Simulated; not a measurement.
# Au2TlCl8, RPBE: a self-consistent calculation at fixed positions

Program: an electronic-structure code (development build), plane waves with its own PAW datasets. The cell is a crystal's, with a point defect. It was generated, and needn't be a real material.

## Input

Lengths are in Å, energies in eV and positions fractional. Keys for the starting density, mixing and convergence are left out.

```yaml
crystal:
  lattice:
    - [0.003286, 5.8197, -0.022565]
    - [6.179897, -2.906381, 0.033491]
    - [2.004211, 0.037814, -9.359544]
  atoms:
    - { symbol: Au, position: [0.027124, 0.47015, 0.496474] }
    - { symbol: Au, position: [0.489251, 0.485427, 0.001954] }
    - { symbol: Tl, position: [0.785954, 0.018368, 0.2454] }
    - { symbol: Cl, position: [0.808645, 0.150398, 0.54883] }
    - { symbol: Cl, position: [0.683617, 0.893529, 0.916066] }
    - { symbol: Cl, position: [0.226637, 0.883424, 0.4423] }
    - { symbol: Cl, position: [0.342232, 0.131347, 0.085291] }
    - { symbol: Cl, position: [0.715224, 0.525451, 0.645208] }
    - { symbol: Cl, position: [0.196312, 0.460921, 0.867751] }
    - { symbol: Cl, position: [0.283166, 0.458414, 0.355735] }
    - { symbol: Cl, position: [0.813487, 0.536531, 0.153514] }
kpoints:
  mp_grid: { grid: [4, 3, 2], shift: [0.0, 0.0, 0.5] }
magnetization:
  spin_polarized: false
scf:
  occupations: { method: methfessel_paxton, width: 0.0261 }
  lower_state_search: "off"
hamiltonian:
  pseudopotentials: { kind: paw }
  xc: rpbe
total_charge: -1
basis:
  ecutwfc: 420
```

## Result

- Free energy: -46451.5572 eV per cell, -4222.8688 eV per atom (its zero depends on the PAW datasets)
- Energy extrapolated to zero smearing: -46451.5572 eV per cell
- Valence electrons: 108
- k-points at the start of the run: 12
- Spin: not polarised

Electrons near each atom are the smooth valence density's integral over a sphere (radii in Å: Au 1.40, Tl 1.40, Cl 1.28). The spheres may overlap, only waves up to 11 Å⁻¹ are summed, and the values aren't ionic charges.

| Atom | Electrons |
|---|---|
| Au 1 | 18.54 |
| Au 2 | 18.20 |
| Tl 3 | 11.13 |
| Cl 4 | 6.70 |
| Cl 5 | 6.16 |
| Cl 6 | 6.20 |
| Cl 7 | 6.35 |
| Cl 8 | 6.18 |
| Cl 9 | 6.42 |
| Cl 10 | 6.55 |
| Cl 11 | 6.26 |

Long-wave Fourier components of the smooth valence density, as its integral over the cell times exp(-iG·r), in electrons:

| h k l | d, Å | Re | Im |
|---|---|---|---|
| 0 0 1 | 9.367 | -0.63 | -13.3 |
| 0 1 0 | 6.049 | -28.4 | -7.93 |
| 0 1 1 | 5.638 | -2.22 | -7.71 |
| 1 -1 0 | 5.245 | 1.92 | 14.9 |
| 1 0 0 | 5.243 | 1.25 | 6.14 |
| 1 0 1 | 4.775 | -32.6 | -0.22 |
| 1 -1 -1 | 4.746 | 32.7 | -4.03 |
| 0 0 2 | 4.683 | 29.2 | 0.53 |
| 0 1 -1 | 4.663 | 2.18 | 10.7 |
| 1 -1 1 | 4.424 | 33.8 | -5.22 |
| 1 0 -1 | 4.398 | -33.0 | 3.81 |
| 0 1 2 | 4.138 | -30.3 | -3.75 |
| 1 0 2 | 3.673 | 13.0 | -11.2 |
| 1 -1 -2 | 3.646 | 15.5 | -1.61 |

This state isn't known to be the ground state.
